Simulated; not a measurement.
# P2Tl2O8, a composed functional: a self-consistent calculation at fixed positions

Program: an electronic-structure code (development build), plane waves with its own PAW datasets. The cell matches entry 2310637 of the Crystallography Open Database, at 0.992 times its volume per atom.

## Input

Lengths are in Å, energies in eV and positions fractional. Keys for the starting density, mixing and convergence are left out.

```yaml
crystal:
  lattice:
    - [2.689988, 3.993847, 0.0]
    - [2.689988, -3.993847, 0.0]
    - [0.0, 0.0, -7.05131]
  atoms:
    - { symbol: P, position: [0.358, 0.642, 0.75] }
    - { symbol: P, position: [0.642, 0.358, 0.25] }
    - { symbol: Tl, position: [0.0, 0.0, 0.0] }
    - { symbol: Tl, position: [0.0, 0.0, 0.5] }
    - { symbol: O, position: [0.706, 0.766, 0.75] }
    - { symbol: O, position: [0.294, 0.234, 0.25] }
    - { symbol: O, position: [0.766, 0.706, 0.25] }
    - { symbol: O, position: [0.234, 0.294, 0.75] }
    - { symbol: O, position: [0.246, 0.754, 0.93] }
    - { symbol: O, position: [0.754, 0.246, 0.43] }
    - { symbol: O, position: [0.754, 0.246, 0.07] }
    - { symbol: O, position: [0.246, 0.754, 0.57] }
kpoints:
  mp_grid: { grid: [4, 4, 3], shift: [0.5, 0.5, 0.0] }
magnetization:
  spin_polarized: false
scf:
  occupations: { method: methfessel_paxton, width: 0.0574 }
  lower_state_search: "off"
hamiltonian:
  pseudopotentials: { kind: paw }
  xc: { exchange: { b88: 0.41, rpw86: 0.59 }, correlation: lyp }
basis:
  ecutwfc: 420
```

## Result

- Free energy: -29095.7156 eV per cell, -2424.6430 eV per atom (its zero depends on the PAW datasets)
- Energy extrapolated to zero smearing: -29095.7156 eV per cell
- Valence electrons: 84
- k-points at the start of the run: 12
- Spin: not polarised

Electrons near each atom are the smooth valence density's integral over a sphere (radii in Å: P 1.39, Tl 1.40, O 0.95). The spheres may overlap, only waves up to 11 Å⁻¹ are summed, and the values aren't ionic charges.

| Atom | Electrons |
|---|---|
| P 1 | 9.42 |
| P 2 | 9.42 |
| Tl 3 | 11.43 |
| Tl 4 | 11.43 |
| O 5 | 5.91 |
| O 6 | 5.91 |
| O 7 | 5.91 |
| O 8 | 5.91 |
| O 9 | 5.93 |
| O 10 | 5.93 |
| O 11 | 5.93 |
| O 12 | 5.93 |

Long-wave Fourier components of the smooth valence density, as its integral over the cell times exp(-iG·r), in electrons:

| h k l | d, Å | Re | Im |
|---|---|---|---|
| 0 1 0 | 4.462 | 13.7 | 0.00 |
| 1 0 0 | 4.462 | 13.7 | 0.00 |
| 1 -1 0 | 3.994 | 14.6 | 0.00 |
| 0 1 1 | 3.771 | -12.4 | 0.00 |
| 0 1 -1 | 3.771 | 12.4 | 0.00 |
| 1 0 1 | 3.771 | 12.4 | 0.00 |
| 1 0 -1 | 3.771 | -12.4 | 0.00 |
| 0 0 2 | 3.526 | 4.62 | 0.00 |
| 1 -1 1 | 3.475 | -10.5 | 0.00 |
| 1 -1 -1 | 3.475 | 10.5 | 0.00 |
| 0 1 2 | 2.766 | 15.9 | 0.00 |
| 0 1 -2 | 2.766 | 15.9 | 0.00 |
| 1 0 2 | 2.766 | 15.9 | 0.00 |
| 1 0 -2 | 2.766 | 15.9 | 0.00 |

This state isn't known to be the ground state.
